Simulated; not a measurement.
# Rb4GaF, PBE: a self-consistent calculation at fixed positions

Program: an electronic-structure code (development build), plane waves with its own PAW datasets. The cell is a known structure type with other elements put in, at an estimated volume. It was generated, and needn't be a real material.

## Input

Lengths are in Å, energies in eV and positions fractional. Keys for the starting density, mixing and convergence are left out.

```yaml
crystal:
  lattice:
    - [0.0, 6.14415, 0.0]
    - [6.14415, 0.0, 0.0]
    - [3.072075, 3.072075, -5.768734]
  atoms:
    - { symbol: Rb, position: [0.63705, 0.62495, 0.24778] }
    - { symbol: Rb, position: [0.37505, 0.88483, 0.75222] }
    - { symbol: Rb, position: [0.11517, 0.12727, 0.24778] }
    - { symbol: Rb, position: [0.87273, 0.36295, 0.75222] }
    - { symbol: Ga, position: [0.75, 0.25, 0.5] }
    - { symbol: F, position: [0.5, 0.5, 0.0] }
kpoints:
  mp_grid: { grid: [4, 4, 3], shift: [0.0, 0.0, 0.0] }
magnetization:
  spin_polarized: false
scf:
  occupations: { method: methfessel_paxton, width: 0.0676 }
  lower_state_search: "off"
hamiltonian:
  pseudopotentials: { kind: paw }
  xc: pbe
basis:
  ecutwfc: 420
```

## Result

- Free energy: -17657.2452 eV per cell, -2942.8742 eV per atom (its zero depends on the PAW datasets)
- Energy extrapolated to zero smearing: -17657.2439 eV per cell
- Valence electrons: 56
- k-points at the start of the run: 26
- Spin: not polarised

Electrons near each atom are the smooth valence density's integral over a sphere (radii in Å: Rb 1.40, Ga 1.40, F 0.96). The spheres may overlap, only waves up to 11 Å⁻¹ are summed, and the values aren't ionic charges.

| Atom | Electrons |
|---|---|
| Rb 1 | 7.57 |
| Rb 2 | 7.57 |
| Rb 3 | 7.57 |
| Rb 4 | 7.57 |
| Ga 5 | 12.20 |
| F 6 | 6.68 |

Long-wave Fourier components of the smooth valence density, as its integral over the cell times exp(-iG·r), in electrons:

| h k l | d, Å | Re | Im |
|---|---|---|---|
| 0 0 1 | 5.769 | -4.54 | 0.00 |
| 0 1 0 | 5.423 | -6.15 | -12.3 |
| 0 1 1 | 5.423 | -6.14 | 12.3 |
| 1 0 0 | 5.423 | -6.14 | 12.3 |
| 1 0 1 | 5.423 | -6.15 | -12.3 |
| 1 1 1 | 4.345 | -4.44 | 0.00 |
| 1 -1 0 | 4.345 | -4.44 | 0.00 |
| 1 1 0 | 3.470 | 15.8 | -19.4 |
| 1 1 2 | 3.470 | 15.8 | 19.4 |
| 1 -1 1 | 3.470 | 15.8 | -19.4 |
| 1 -1 -1 | 3.470 | 15.8 | 19.4 |
| 0 1 2 | 3.260 | -6.27 | -9.09 |
| 0 1 -1 | 3.260 | -6.28 | 9.08 |
| 1 0 2 | 3.260 | -6.27 | 9.09 |

This state isn't known to be the ground state.
